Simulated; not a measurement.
# YNb6Sn6, LDA: a self-consistent calculation at fixed positions

Program: an electronic-structure code (development build), plane waves with its own PAW datasets. The cell is a crystal's, with a point defect. It was generated, and needn't be a real material.

## Input

Lengths are in Å, energies in eV and positions fractional. Keys for the starting density, mixing and convergence are left out.

```yaml
crystal:
  lattice:
    - [2.898994, 5.026591, 0.007827]
    - [-2.924656, 5.041408, 0.021146]
    - [-0.022007, 0.027639, 9.548128]
  atoms:
    - { symbol: "Y", position: [0.006234, 0.947488, 0.514397] }
    - { symbol: Nb, position: [0.526222, 0.485586, 0.251231] }
    - { symbol: Nb, position: [0.504613, 0.015905, 0.248748] }
    - { symbol: Nb, position: [0.020107, 0.513388, 0.269791] }
    - { symbol: Sn, position: [0.034558, 0.468478, 0.755026] }
    - { symbol: Nb, position: [0.497217, 0.010929, 0.738971] }
    - { symbol: Nb, position: [0.473948, 0.498197, 0.763577] }
    - { symbol: Sn, position: [0.0242, 0.979527, 0.172632] }
    - { symbol: Sn, position: [0.014417, 0.995232, 0.827133] }
    - { symbol: Sn, position: [0.63203, 0.675343, 0.990917] }
    - { symbol: Sn, position: [0.345635, 0.31625, 0.000383] }
    - { symbol: Sn, position: [0.675616, 0.718405, 0.519106] }
    - { symbol: Nb, position: [0.384944, 0.302305, 0.48539] }
kpoints:
  mp_grid: { grid: [4, 4, 2], shift: [0.0, 0.5, 0.5] }
magnetization:
  spin_polarized: false
scf:
  occupations: { method: fermi_dirac, width: 0.0105 }
  lower_state_search: "off"
hamiltonian:
  pseudopotentials: { kind: paw }
  xc: lda
basis:
  ecutwfc: 420
```

## Result

- Free energy: -65677.6501 eV per cell, -5052.1269 eV per atom (its zero depends on the PAW datasets)
- Energy extrapolated to zero smearing: -65677.6469 eV per cell
- Valence electrons: 173
- k-points at the start of the run: 16
- Spin: not polarised

Electrons near each atom are the smooth valence density's integral over a sphere (radii in Å: Y 1.40, Nb 1.40, Sn 1.40). The spheres may overlap, only waves up to 11 Å⁻¹ are summed, and the values aren't ionic charges.

| Atom | Electrons |
|---|---|
| Y 1 | 8.93 |
| Nb 2 | 11.40 |
| Nb 3 | 11.47 |
| Nb 4 | 11.37 |
| Sn 5 | 12.59 |
| Nb 6 | 11.57 |
| Nb 7 | 11.51 |
| Sn 8 | 12.37 |
| Sn 9 | 12.41 |
| Sn 10 | 12.38 |
| Sn 11 | 12.47 |
| Sn 12 | 12.56 |
| Nb 13 | 11.45 |

Long-wave Fourier components of the smooth valence density, as its integral over the cell times exp(-iG·r), in electrons:

| h k l | d, Å | Re | Im |
|---|---|---|---|
| 0 0 1 | 9.548 | 2.48 | 3.09 |
| 0 1 0 | 5.052 | -6.09 | 1.49 |
| 1 1 0 | 5.034 | -13.5 | 8.10 |
| 1 0 0 | 5.030 | -15.4 | -4.30 |
| 0 0 2 | 4.774 | -22.1 | 2.41 |
| 0 1 1 | 4.478 | -1.76 | -4.04 |
| 1 1 1 | 4.463 | 10.1 | -7.61 |
| 0 1 -1 | 4.453 | -1.52 | -2.93 |
| 1 0 -1 | 4.452 | -1.83 | -6.57 |
| 1 0 1 | 4.448 | 2.03 | -3.61 |
| 1 1 -1 | 4.442 | 5.06 | -3.95 |
| 0 1 2 | 3.482 | 3.45 | -1.14 |
| 1 1 2 | 3.474 | -7.59 | -0.98 |
| 1 0 -2 | 3.465 | -12.9 | 5.51 |

This state isn't known to be the ground state.
